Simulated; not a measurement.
# SrAs2Cu4, a composed functional: a self-consistent calculation at fixed positions

Program: an electronic-structure code (development build), plane waves with its own PAW datasets. The cell is strained, with displaced atoms. It was generated, and needn't be a real material.

## Input

Lengths are in Å, energies in eV and positions fractional. Keys for the starting density, mixing and convergence are left out.

```yaml
crystal:
  lattice:
    - [2.061514, 3.557643, 0.055815]
    - [-2.129578, 3.59694, 0.038006]
    - [0.055812, -2.284112, 8.024117]
  atoms:
    - { symbol: Sr, position: [0.026794, 0.973971, 0.024316] }
    - { symbol: As, position: [0.243329, 0.308341, 0.74381] }
    - { symbol: As, position: [0.775389, 0.777145, 0.249871] }
    - { symbol: Cu, position: [0.112552, 0.171459, 0.440283] }
    - { symbol: Cu, position: [0.827101, 0.893309, 0.563093] }
    - { symbol: Cu, position: [0.490016, 0.411527, 0.293961] }
    - { symbol: Cu, position: [0.601964, 0.56354, 0.698336] }
kpoints:
  mp_grid: { grid: [5, 5, 3], shift: [0.0, 0.0, 0.0] }
magnetization:
  spin_polarized: false
scf:
  occupations: { method: cold, width: 0.0161 }
  lower_state_search: "off"
hamiltonian:
  pseudopotentials: { kind: paw }
  xc:
    exchange: { pbe: { weight: 1.0, kappa: 0.686, mu: 0.2731 } }
    correlation: pbe
basis:
  ecutwfc: 420
```

## Result

- Free energy: -39909.9087 eV per cell, -5701.4155 eV per atom (its zero depends on the PAW datasets)
- Energy extrapolated to zero smearing: -39909.9088 eV per cell
- Valence electrons: 116
- k-points at the start of the run: 38
- Spin: not polarised

Electrons near each atom are the smooth valence density's integral over a sphere (radii in Å: Sr 1.40, As 1.40, Cu 1.40). The spheres may overlap, only waves up to 11 Å⁻¹ are summed, and the values aren't ionic charges.

| Atom | Electrons |
|---|---|
| Sr 1 | 8.14 |
| As 2 | 14.28 |
| As 3 | 14.38 |
| Cu 4 | 18.60 |
| Cu 5 | 18.60 |
| Cu 6 | 18.75 |
| Cu 7 | 18.74 |

Long-wave Fourier components of the smooth valence density, as its integral over the cell times exp(-iG·r), in electrons:

| h k l | d, Å | Re | Im |
|---|---|---|---|
| 0 0 1 | 8.053 | -36.4 | -1.24 |
| 0 0 2 | 4.027 | -21.3 | -4.63 |
| 0 1 0 | 3.608 | -4.63 | -4.74 |
| 1 0 0 | 3.558 | -1.23 | 11.0 |
| 1 1 -1 | 3.524 | -4.42 | 7.19 |
| 0 1 -1 | 3.485 | -3.45 | 11.0 |
| 1 1 0 | 3.453 | -1.12 | 2.76 |
| 1 0 -1 | 3.419 | -7.18 | -5.88 |
| 0 1 1 | 3.129 | -5.97 | 0.01 |
| 1 0 1 | 3.111 | -1.80 | -6.55 |
| 1 1 -2 | 3.043 | -4.76 | -5.06 |
| 1 1 1 | 2.910 | 13.7 | -3.35 |
| 0 1 -2 | 2.903 | 17.9 | 2.02 |
| 1 0 -2 | 2.852 | 15.9 | -5.35 |

This state isn't known to be the ground state.
